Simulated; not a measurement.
# Pb2Pt2, a composed functional with spin-orbit coupling: a self-consistent calculation at fixed positions

Program: an electronic-structure code (development build), plane waves with its own PAW datasets. The cell is strained, with displaced atoms. It was generated, and needn't be a real material.

## Input

Lengths are in Å, energies in eV and positions fractional. Keys for the starting density, mixing and convergence are left out.

```yaml
crystal:
  lattice:
    - [4.280093, -0.034171, 0.101314]
    - [-2.169639, 3.817457, -0.025306]
    - [0.13009, 0.037586, 5.474033]
  atoms:
    - { symbol: Pb, position: [0.994011, 0.027996, 0.976709] }
    - { symbol: Pb, position: [0.940722, 0.943771, 0.452851] }
    - { symbol: Pt, position: [0.257596, 0.679629, 0.261596] }
    - { symbol: Pt, position: [0.661972, 0.305857, 0.742669] }
kpoints:
  mp_grid: { grid: [3, 3, 2], shift: [0, 0, 0] }
magnetization:
  noncollinear: true
  spin_orbit: true
scf:
  occupations: { method: fermi_dirac, width: 0.089 }
hamiltonian:
  pseudopotentials: { kind: paw_fr }
  xc:
    exchange: pbe
    correlation: pbe
    exx: { coeff: 0.337, omega: 0.152 }
basis:
  ecutwfc: 420
```

## Result

The hybrid ran on the mesh above. Its free energy and density were then corrected to a 5×5×4 mesh, by adding the change that a PBE run showed between the two meshes.

- Free energy: -48881.9121 eV per cell, -12220.4780 eV per atom (its zero depends on the PAW datasets)
- Valence electrons: 64
- k-points at the start of the run: 10
- Spin: spinor wavefunctions, with every site's spin moment under 0.01 μB

Electrons near each atom are the smooth valence density's integral over a sphere (radii in Å: Pb 1.40, Pt 1.40). The spheres may overlap, only waves up to 11 Å⁻¹ are summed, and the values aren't ionic charges.

| Atom | Electrons |
|---|---|
| Pb 1 | 12.25 |
| Pb 2 | 12.38 |
| Pt 3 | 17.12 |
| Pt 4 | 16.97 |

Long-wave Fourier components of the smooth valence density, as its integral over the cell times exp(-iG·r), in electrons:

| h k l | d, Å | Re | Im |
|---|---|---|---|
| 0 0 1 | 5.469 | -1.45 | -1.60 |
| 0 1 0 | 3.800 | 7.58 | 1.11 |
| 1 -1 0 | 3.753 | -1.56 | -2.01 |
| 1 0 0 | 3.701 | 10.0 | 1.71 |
| 1 -1 1 | 3.146 | 15.1 | 3.32 |
| 0 1 1 | 3.141 | 23.0 | -4.33 |
| 1 0 1 | 3.136 | -19.0 | -8.44 |
| 0 1 -1 | 3.100 | -20.5 | -4.08 |
| 1 -1 -1 | 3.045 | -12.5 | -0.35 |
| 1 0 -1 | 2.999 | 20.4 | 4.25 |
| 0 0 2 | 2.735 | -7.69 | 6.30 |
| 1 0 2 | 2.252 | 14.0 | 7.37 |
| 1 -1 2 | 2.248 | 19.2 | 7.35 |
| 0 1 2 | 2.235 | 12.3 | 4.81 |

This state isn't known to be the ground state.
